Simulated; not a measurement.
# ReO6ZnSr2, a composed functional: a self-consistent calculation at fixed positions

Program: an electronic-structure code (development build), plane waves with its own PAW datasets. The cell is a known structure type with other elements put in, then strained and with its atoms displaced. It was generated, and needn't be a real material.

## Input

Lengths are in Å, energies in eV and positions fractional. Keys for the starting density, mixing and convergence are left out.

```yaml
crystal:
  lattice:
    - [-0.02621, 5.756515, 0.149367]
    - [5.634729, -0.02621, -0.009059]
    - [2.810701, 2.758932, -3.923606]
  atoms:
    - { symbol: Re, position: [0.991187, 0.999694, 0.018024] }
    - { symbol: O, position: [0.265929, 0.248508, 0.987227] }
    - { symbol: O, position: [0.277605, 0.761873, 0.95901] }
    - { symbol: O, position: [0.781949, 0.778759, 0.977131] }
    - { symbol: O, position: [0.749588, 0.243168, 0.990828] }
    - { symbol: Zn, position: [0.499438, 0.49819, 0.990968] }
    - { symbol: O, position: [0.27453, 0.297943, 0.430035] }
    - { symbol: O, position: [0.774984, 0.762032, 0.465092] }
    - { symbol: Sr, position: [0.724012, 0.254586, 0.506952] }
    - { symbol: Sr, position: [0.248012, 0.755832, 0.527618] }
kpoints:
  mp_grid: { grid: [4, 4, 5], shift: [0.5, 0.0, 0.0] }
magnetization:
  spin_polarized: false
scf:
  occupations: { method: cold, width: 0.192 }
  lower_state_search: "off"
hamiltonian:
  pseudopotentials: { kind: paw }
  xc:
    exchange: { pbe: { weight: 1.0, kappa: 1.216, mu: 0.1048 } }
    correlation: pbe
basis:
  ecutwfc: 420
```

## Result

- Free energy: -24264.7377 eV per cell, -2426.4738 eV per atom (its zero depends on the PAW datasets)
- Energy extrapolated to zero smearing: -24264.7177 eV per cell
- Valence electrons: 83
- k-points at the start of the run: 40
- Spin: not polarised

Electrons near each atom are the smooth valence density's integral over a sphere (radii in Å: Re 1.40, O 0.95, Zn 1.40, Sr 1.40). The spheres may overlap, only waves up to 11 Å⁻¹ are summed, and the values aren't ionic charges.

| Atom | Electrons |
|---|---|
| Re 1 | 14.37 |
| O 2 | 5.66 |
| O 3 | 5.62 |
| O 4 | 5.68 |
| O 5 | 5.66 |
| Zn 6 | 12.40 |
| O 7 | 5.65 |
| O 8 | 5.76 |
| Sr 9 | 8.00 |
| Sr 10 | 8.03 |

Long-wave Fourier components of the smooth valence density, as its integral over the cell times exp(-iG·r), in electrons:

| h k l | d, Å | Re | Im |
|---|---|---|---|
| 1 0 0 | 4.786 | -0.31 | 0.27 |
| 0 1 1 | 4.609 | 0.35 | -1.62 |
| 0 1 0 | 4.596 | 1.56 | -0.07 |
| 1 0 1 | 4.553 | 2.06 | -1.37 |
| 1 -1 0 | 4.043 | 17.7 | -0.63 |
| 1 1 1 | 4.006 | 18.0 | 2.46 |
| 0 0 1 | 3.990 | 18.1 | 0.17 |
| 1 -1 -1 | 2.897 | 16.2 | 5.81 |
| 1 1 0 | 2.877 | 16.6 | 5.16 |
| 2 0 1 | 2.875 | 15.8 | 2.99 |
| 0 2 1 | 2.817 | 15.4 | -2.65 |
| 1 -1 1 | 2.786 | 16.0 | -3.29 |
| 1 1 2 | 2.779 | 15.1 | -2.29 |
| 2 -1 0 | 2.482 | 1.66 | 0.73 |

This state isn't known to be the ground state.
